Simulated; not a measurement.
# Ir2LiO6Ag3, PBE: a self-consistent calculation at fixed positions

Program: an electronic-structure code (development build), plane waves with its own PAW datasets. The cell matches entry 7700108 of the Crystallography Open Database, at 1.000 times its volume per atom.

## Input

Lengths are in Å, energies in eV and positions fractional. Keys for the starting density, mixing and convergence are left out.

```yaml
crystal:
  lattice:
    - [2.643133, 4.574674, 0.0]
    - [2.643133, -4.574674, 0.0]
    - [1.799412, 0.0, -6.248536]
  atoms:
    - { symbol: Ir, position: [0.3339, 0.6661, 0.0] }
    - { symbol: Ir, position: [0.6661, 0.3339, 0.0] }
    - { symbol: Li, position: [0.0, 0.0, 0.0] }
    - { symbol: O, position: [0.405, 0.405, 0.81] }
    - { symbol: O, position: [0.595, 0.595, 0.19] }
    - { symbol: O, position: [0.727, 0.063, 0.834] }
    - { symbol: O, position: [0.937, 0.273, 0.166] }
    - { symbol: O, position: [0.273, 0.937, 0.166] }
    - { symbol: O, position: [0.063, 0.727, 0.834] }
    - { symbol: Ag, position: [0.832, 0.168, 0.5] }
    - { symbol: Ag, position: [0.168, 0.832, 0.5] }
    - { symbol: Ag, position: [0.5, 0.5, 0.5] }
kpoints:
  mp_grid: { grid: [4, 4, 3], shift: [0.0, 0.0, 0.5] }
magnetization:
  spin_polarized: false
scf:
  occupations: { method: fermi_dirac }
  lower_state_search: "off"
hamiltonian:
  pseudopotentials: { kind: paw }
  xc: pbe
basis:
  ecutwfc: 420
```

## Result

- Free energy: -50244.2655 eV per cell, -4187.0221 eV per atom (its zero depends on the PAW datasets)
- Energy extrapolated to zero smearing: -50244.1250 eV per cell
- Valence electrons: 130
- k-points at the start of the run: 17
- Spin: not polarised

Electrons near each atom are the smooth valence density's integral over a sphere (radii in Å: Ir 1.40, Li 1.40, O 0.95, Ag 1.40). The spheres may overlap, only waves up to 11 Å⁻¹ are summed, and the values aren't ionic charges.

| Atom | Electrons |
|---|---|
| Ir 1 | 16.17 |
| Ir 2 | 16.17 |
| Li 3 | 3.51 |
| O 4 | 5.67 |
| O 5 | 5.67 |
| O 6 | 5.67 |
| O 7 | 5.67 |
| O 8 | 5.67 |
| O 9 | 5.67 |
| Ag 10 | 18.10 |
| Ag 11 | 18.10 |
| Ag 12 | 18.40 |

Long-wave Fourier components of the smooth valence density, as its integral over the cell times exp(-iG·r), in electrons:

| h k l | d, Å | Re | Im |
|---|---|---|---|
| 0 0 1 | 6.248 | -3.74 | 0.00 |
| 1 -1 0 | 4.575 | -11.3 | 0.00 |
| 0 1 0 | 4.441 | -11.4 | 0.00 |
| 1 0 0 | 4.441 | -11.4 | 0.00 |
| 0 1 1 | 4.121 | -9.10 | 0.00 |
| 1 0 1 | 4.121 | -9.10 | 0.00 |
| 1 -1 1 | 3.691 | -10.3 | 0.00 |
| 1 -1 -1 | 3.691 | -10.3 | 0.00 |
| 0 1 -1 | 3.266 | -7.64 | 0.00 |
| 1 0 -1 | 3.266 | -7.64 | 0.00 |
| 0 0 2 | 3.124 | 45.7 | 0.00 |
| 0 1 2 | 2.908 | -7.17 | 0.00 |
| 1 0 2 | 2.908 | -7.17 | 0.00 |
| 1 1 1 | 2.619 | -32.2 | 0.00 |

This state isn't known to be the ground state.
